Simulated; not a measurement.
# HBiS2, PBE: a self-consistent calculation at fixed positions

Program: an electronic-structure code (development build), plane waves with its own PAW datasets. The cell is a known structure type with other elements put in, then strained and with its atoms displaced. It was generated, and needn't be a real material.

## Input

Lengths are in Å, energies in eV and positions fractional. Keys for the starting density, mixing and convergence are left out.

```yaml
crystal:
  lattice:
    - [1.857365, 3.228717, 0.006699]
    - [-1.851111, 3.225106, -0.004342]
    - [0.01753, -2.148858, 6.617181]
  atoms:
    - { symbol: H, position: [0.495257, 0.524658, 0.487056] }
    - { symbol: Bi, position: [0.00283, 0.995068, 0.995763] }
    - { symbol: S, position: [0.243991, 0.206127, 0.747862] }
    - { symbol: S, position: [0.672577, 0.77163, 0.228433] }
kpoints:
  mp_grid: { grid: [6, 6, 3], shift: [0.0, 0.5, 0.0] }
magnetization:
  spin_polarized: false
scf:
  occupations: { method: fermi_dirac }
  lower_state_search: "off"
hamiltonian:
  pseudopotentials: { kind: paw }
  xc: pbe
basis:
  ecutwfc: 420
```

## Result

- Free energy: -14214.2099 eV per cell, -3553.5525 eV per atom (its zero depends on the PAW datasets)
- Energy extrapolated to zero smearing: -14214.1746 eV per cell
- Valence electrons: 28
- k-points at the start of the run: 54
- Spin: not polarised

Electrons near each atom are the smooth valence density's integral over a sphere (radii in Å: H 0.66, Bi 1.40, S 1.32). The spheres may overlap, only waves up to 11 Å⁻¹ are summed, and the values aren't ionic charges.

| Atom | Electrons |
|---|---|
| H 1 | 0.40 |
| Bi 2 | 12.87 |
| S 3 | 5.22 |
| S 4 | 5.29 |

Long-wave Fourier components of the smooth valence density, as its integral over the cell times exp(-iG·r), in electrons:

| h k l | d, Å | Re | Im |
|---|---|---|---|
| 0 0 1 | 6.618 | 12.4 | 0.33 |
| 0 0 2 | 3.309 | 3.29 | -0.33 |
| 1 1 -1 | 3.185 | 7.49 | -0.02 |
| 1 0 0 | 3.179 | 6.47 | -0.45 |
| 0 1 0 | 3.169 | 8.85 | 0.45 |
| 1 1 0 | 3.070 | 3.48 | -1.73 |
| 0 1 -1 | 3.061 | 3.38 | -0.07 |
| 1 0 -1 | 3.056 | 3.32 | -1.39 |
| 1 0 1 | 2.707 | 11.3 | 1.50 |
| 1 1 -2 | 2.704 | 11.6 | 0.37 |
| 0 1 1 | 2.691 | 11.6 | 0.96 |
| 1 1 1 | 2.505 | 5.53 | 0.15 |
| 0 1 -2 | 2.503 | 4.68 | 0.08 |
| 1 0 -2 | 2.493 | 6.11 | -0.34 |

This state isn't known to be the ground state.
